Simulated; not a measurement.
# P2Li6, a composed functional: a self-consistent calculation at fixed positions

Program: an electronic-structure code (development build), plane waves with its own PAW datasets. The cell is strained, with displaced atoms. It was generated, and needn't be a real material.

## Input

Lengths are in Å, energies in eV and positions fractional. Keys for the starting density, mixing and convergence are left out.

```yaml
crystal:
  lattice:
    - [2.195093, 3.76821, -0.11177]
    - [-2.067376, 3.694472, -0.126754]
    - [0.026634, -0.244775, 7.258338]
  atoms:
    - { symbol: P, position: [0.341746, 0.347647, 0.258227] }
    - { symbol: P, position: [0.683003, 0.667073, 0.758866] }
    - { symbol: Li, position: [0.005604, 0.992838, 0.233804] }
    - { symbol: Li, position: [0.993834, 0.991897, 0.737111] }
    - { symbol: Li, position: [0.327292, 0.360609, 0.582406] }
    - { symbol: Li, position: [0.636607, 0.668226, 0.074435] }
    - { symbol: Li, position: [0.352488, 0.290661, 0.928833] }
    - { symbol: Li, position: [0.6584, 0.67708, 0.426495] }
kpoints:
  mp_grid: { grid: [5, 5, 3], shift: [0.5, 0.5, 0.0] }
magnetization:
  spin_polarized: false
scf:
  occupations: { method: fermi_dirac, width: 0.0669 }
  lower_state_search: "off"
hamiltonian:
  pseudopotentials: { kind: paw }
  xc: { exchange: r2scan, correlation: pbe }
basis:
  ecutwfc: 500
```

## Result

- Free energy: -2756.0077 eV per cell, -344.5010 eV per atom (its zero depends on the PAW datasets)
- Energy extrapolated to zero smearing: -2756.0077 eV per cell
- Valence electrons: 28
- k-points at the start of the run: 38
- Spin: not polarised

Electrons near each atom are the smooth valence density's integral over a sphere (radii in Å: P 1.39, Li 1.40). The spheres may overlap, only waves up to 11 Å⁻¹ are summed, and the values aren't ionic charges.

| Atom | Electrons |
|---|---|
| P 1 | 4.59 |
| P 2 | 4.60 |
| Li 3 | 2.89 |
| Li 4 | 2.90 |
| Li 5 | 2.85 |
| Li 6 | 2.87 |
| Li 7 | 2.86 |
| Li 8 | 2.82 |

Long-wave Fourier components of the smooth valence density, as its integral over the cell times exp(-iG·r), in electrons:

| h k l | d, Å | Re | Im |
|---|---|---|---|
| 0 0 1 | 7.247 | 0.15 | 0.08 |
| 1 0 0 | 3.755 | -3.33 | 0.05 |
| 1 1 0 | 3.724 | -2.45 | 0.37 |
| 0 1 0 | 3.644 | -2.61 | 0.41 |
| 0 0 2 | 3.623 | -4.65 | -0.33 |
| 1 1 -1 | 3.404 | -1.04 | 0.14 |
| 1 0 -1 | 3.369 | 0.97 | -0.27 |
| 0 1 -1 | 3.309 | 1.37 | -0.41 |
| 1 0 1 | 3.300 | -1.62 | 0.55 |
| 1 1 1 | 3.227 | 0.39 | -1.17 |
| 0 1 1 | 3.205 | 0.04 | -0.08 |
| 1 1 -2 | 2.687 | -4.36 | 0.76 |
| 1 0 -2 | 2.641 | -4.21 | 0.62 |
| 0 1 -2 | 2.622 | -4.10 | -0.07 |

This state isn't known to be the ground state.
